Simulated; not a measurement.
# Cd2F8Ca2, a composed functional: a self-consistent calculation at fixed positions

Program: an electronic-structure code (development build), plane waves with its own PAW datasets. The cell is a known structure type with other elements put in, then strained and with its atoms displaced. It was generated, and needn't be a real material.

## Input

Lengths are in Å, energies in eV and positions fractional. Keys for the starting density, mixing and convergence are left out.

```yaml
crystal:
  lattice:
    - [-0.001939, 5.511864, -0.006622]
    - [5.527533, -0.001939, 0.002892]
    - [2.759806, 2.761812, -5.702039]
  atoms:
    - { symbol: Cd, position: [0.994063, 0.998297, 0.973893] }
    - { symbol: Cd, position: [0.730281, 0.235122, 0.51751] }
    - { symbol: F, position: [0.26054, 0.371686, 0.805401] }
    - { symbol: F, position: [0.104126, 0.163434, 0.342976] }
    - { symbol: F, position: [0.945017, 0.809388, 0.785325] }
    - { symbol: F, position: [0.567797, 0.478735, 0.349231] }
    - { symbol: F, position: [0.510285, 0.851519, 0.707532] }
    - { symbol: F, position: [0.638207, 0.100528, 0.182316] }
    - { symbol: F, position: [0.841399, 0.439277, 0.67986] }
    - { symbol: F, position: [0.225558, 0.793869, 0.141935] }
    - { symbol: Ca, position: [0.48126, 0.490476, 0.010157] }
    - { symbol: Ca, position: [0.202504, 0.731704, 0.514718] }
kpoints:
  mp_grid: { grid: [4, 4, 3], shift: [0.0, 0.5, 0.0] }
magnetization:
  spin_polarized: false
scf:
  occupations: { method: gaussian, width: 0.0154 }
  lower_state_search: "off"
hamiltonian:
  pseudopotentials: { kind: paw }
  xc: { exchange: r2scan, correlation: pbe }
basis:
  ecutwfc: 500
```

## Result

- Free energy: -26672.2422 eV per cell, -2222.6869 eV per atom (its zero depends on the PAW datasets)
- Energy extrapolated to zero smearing: -26672.2422 eV per cell
- Valence electrons: 116
- k-points at the start of the run: 24
- Spin: not polarised

Electrons near each atom are the smooth valence density's integral over a sphere (radii in Å: Cd 1.40, F 0.96, Ca 1.40). The spheres may overlap, only waves up to 11 Å⁻¹ are summed, and the values aren't ionic charges.

| Atom | Electrons |
|---|---|
| Cd 1 | 18.75 |
| Cd 2 | 19.10 |
| F 3 | 6.77 |
| F 4 | 6.78 |
| F 5 | 6.81 |
| F 6 | 6.82 |
| F 7 | 6.79 |
| F 8 | 6.75 |
| F 9 | 6.79 |
| F 10 | 6.77 |
| Ca 11 | 8.41 |
| Ca 12 | 8.60 |

Long-wave Fourier components of the smooth valence density, as its integral over the cell times exp(-iG·r), in electrons:

| h k l | d, Å | Re | Im |
|---|---|---|---|
| 0 0 1 | 5.700 | -1.66 | 7.97 |
| 0 1 0 | 4.976 | 9.59 | -9.34 |
| 0 1 1 | 4.972 | 6.78 | 10.0 |
| 1 0 1 | 4.967 | 5.47 | -5.94 |
| 1 0 0 | 4.958 | 8.12 | 7.99 |
| 1 -1 0 | 3.904 | -0.20 | -2.08 |
| 1 1 1 | 3.902 | -1.03 | -3.84 |
| 1 -1 1 | 3.225 | 31.1 | 3.48 |
| 1 1 2 | 3.221 | 41.9 | 4.49 |
| 1 1 0 | 3.218 | 40.7 | 4.73 |
| 1 -1 -1 | 3.217 | 35.4 | 1.20 |
| 0 1 -1 | 3.133 | 18.7 | 16.1 |
| 1 0 2 | 3.132 | 15.0 | 14.9 |
| 0 1 2 | 3.130 | 13.8 | -10.8 |

This state isn't known to be the ground state.
